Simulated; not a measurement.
# GaZn3N, r2SCAN: a self-consistent calculation at fixed positions

Program: an electronic-structure code (development build), plane waves with its own PAW datasets. The cell is a known structure type with other elements put in, at an estimated volume. It was generated, and needn't be a real material.

## Input

Lengths are in Å, energies in eV and positions fractional. Keys for the starting density, mixing and convergence are left out.

```yaml
crystal:
  lattice:
    - [3.955185, 0.0, 0.0]
    - [0.0, 3.955185, 0.0]
    - [0.0, 0.0, 3.955185]
  atoms:
    - { symbol: Ga, position: [0.0, 0.0, 0.0] }
    - { symbol: Zn, position: [0.0, 0.5, 0.5] }
    - { symbol: Zn, position: [0.5, 0.0, 0.5] }
    - { symbol: Zn, position: [0.5, 0.5, 0.0] }
    - { symbol: "N", position: [0.5, 0.5, 0.5] }
kpoints:
  mp_grid: { grid: [5, 5, 5], shift: [0.0, 0.0, 0.0] }
magnetization:
  spin_polarized: false
scf:
  occupations: { method: fermi_dirac, width: 0.0103 }
  lower_state_search: "off"
hamiltonian:
  pseudopotentials: { kind: paw }
  xc: r2scan
basis:
  ecutwfc: 500
```

## Result

- Free energy: -14149.9344 eV per cell, -2829.9869 eV per atom (its zero depends on the PAW datasets)
- Energy extrapolated to zero smearing: -14149.9339 eV per cell
- Valence electrons: 54
- k-points at the start of the run: 10
- Spin: not polarised

Electrons near each atom are the smooth valence density's integral over a sphere (radii in Å: Ga 1.40, Zn 1.40, N 1.02). The spheres may overlap, only waves up to 11 Å⁻¹ are summed, and the values aren't ionic charges.

| Atom | Electrons |
|---|---|
| Ga 1 | 12.07 |
| Zn 2 | 11.66 |
| Zn 3 | 11.66 |
| Zn 4 | 11.66 |
| N 5 | 5.10 |

Long-wave Fourier components of the smooth valence density, as its integral over the cell times exp(-iG·r), in electrons:

| h k l | d, Å | Re | Im |
|---|---|---|---|
| 0 0 1 | 3.955 | -3.21 | 0.00 |
| 0 1 0 | 3.955 | -3.21 | 0.00 |
| 1 0 0 | 3.955 | -3.21 | 0.00 |
| 0 1 1 | 2.797 | 3.88 | 0.00 |
| 0 1 -1 | 2.797 | 3.88 | 0.00 |
| 1 0 1 | 2.797 | 3.88 | 0.00 |
| 1 0 -1 | 2.797 | 3.88 | 0.00 |
| 1 1 0 | 2.797 | 3.88 | 0.00 |
| 1 -1 0 | 2.797 | 3.88 | 0.00 |
| 1 1 1 | 2.284 | 26.2 | 0.00 |
| 1 1 -1 | 2.284 | 26.2 | 0.00 |
| 1 -1 1 | 2.284 | 26.2 | 0.00 |
| 1 -1 -1 | 2.284 | 26.2 | 0.00 |
| 0 0 2 | 1.978 | 28.0 | 0.00 |

This state isn't known to be the ground state.
